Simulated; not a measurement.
# Ba4Sb4Rh2, PBE: a self-consistent calculation at fixed positions

Program: an electronic-structure code (development build), plane waves with its own PAW datasets. The cell is a known structure type with other elements put in, at an estimated volume. It was generated, and needn't be a real material.

## Input

Lengths are in Å, energies in eV and positions fractional. Keys for the starting density, mixing and convergence are left out.

```yaml
crystal:
  lattice:
    - [0.0, 0.0, 6.952131]
    - [7.058815, -3.592039, 3.476066]
    - [7.058815, 3.592039, -3.476066]
  atoms:
    - { symbol: Ba, position: [0.29777, 0.06494, 0.66048] }
    - { symbol: Ba, position: [0.70223, 0.93506, 0.33952] }
    - { symbol: Ba, position: [0.20223, 0.66048, 0.06494] }
    - { symbol: Ba, position: [0.79777, 0.33952, 0.93506] }
    - { symbol: Sb, position: [0.29336, 0.81765, 0.40437] }
    - { symbol: Sb, position: [0.70664, 0.18235, 0.59563] }
    - { symbol: Sb, position: [0.20664, 0.40437, 0.81765] }
    - { symbol: Sb, position: [0.79336, 0.59563, 0.18235] }
    - { symbol: Rh, position: [0.25, 0.5, 0.5] }
    - { symbol: Rh, position: [0.75, 0.5, 0.5] }
kpoints:
  mp_grid: { grid: [4, 3, 3], shift: [0.0, 0.5, 0.5] }
magnetization:
  spin_polarized: false
scf:
  occupations: { method: gaussian, width: 0.0238 }
  lower_state_search: "off"
hamiltonian:
  pseudopotentials: { kind: paw }
  xc: pbe
basis:
  ecutwfc: 420
```

## Result

- Free energy: -62549.1072 eV per cell, -6254.9107 eV per atom (its zero depends on the PAW datasets)
- Energy extrapolated to zero smearing: -62549.1048 eV per cell
- Valence electrons: 134
- k-points at the start of the run: 14
- Spin: not polarised

Electrons near each atom are the smooth valence density's integral over a sphere (radii in Å: Ba 1.40, Sb 1.40, Rh 1.40). The spheres may overlap, only waves up to 11 Å⁻¹ are summed, and the values aren't ionic charges.

| Atom | Electrons |
|---|---|
| Ba 1 | 7.37 |
| Ba 2 | 7.37 |
| Ba 3 | 7.37 |
| Ba 4 | 7.37 |
| Sb 5 | 13.15 |
| Sb 6 | 13.15 |
| Sb 7 | 13.15 |
| Sb 8 | 13.15 |
| Rh 9 | 16.12 |
| Rh 10 | 16.12 |

Long-wave Fourier components of the smooth valence density, as its integral over the cell times exp(-iG·r), in electrons:

| h k l | d, Å | Re | Im |
|---|---|---|---|
| 0 1 1 | 7.059 | 35.8 | 0.00 |
| 0 0 1 | 6.403 | -35.7 | 0.00 |
| 0 1 0 | 6.403 | -35.7 | 0.00 |
| 1 2 0 | 4.078 | 21.9 | 0.00 |
| 1 0 -2 | 4.078 | -21.9 | 0.00 |
| 1 1 1 | 4.078 | -21.9 | 0.00 |
| 1 -1 -1 | 4.078 | 21.9 | 0.00 |
| 0 1 2 | 3.937 | -24.7 | 0.00 |
| 0 2 1 | 3.937 | -24.7 | 0.00 |
| 0 1 -1 | 3.592 | -25.6 | 0.00 |
| 0 2 2 | 3.529 | -30.5 | 0.00 |
| 2 1 -1 | 3.476 | 33.3 | 0.00 |
| 0 0 2 | 3.201 | 18.7 | 0.00 |
| 0 2 0 | 3.201 | 18.7 | 0.00 |

This state isn't known to be the ground state.
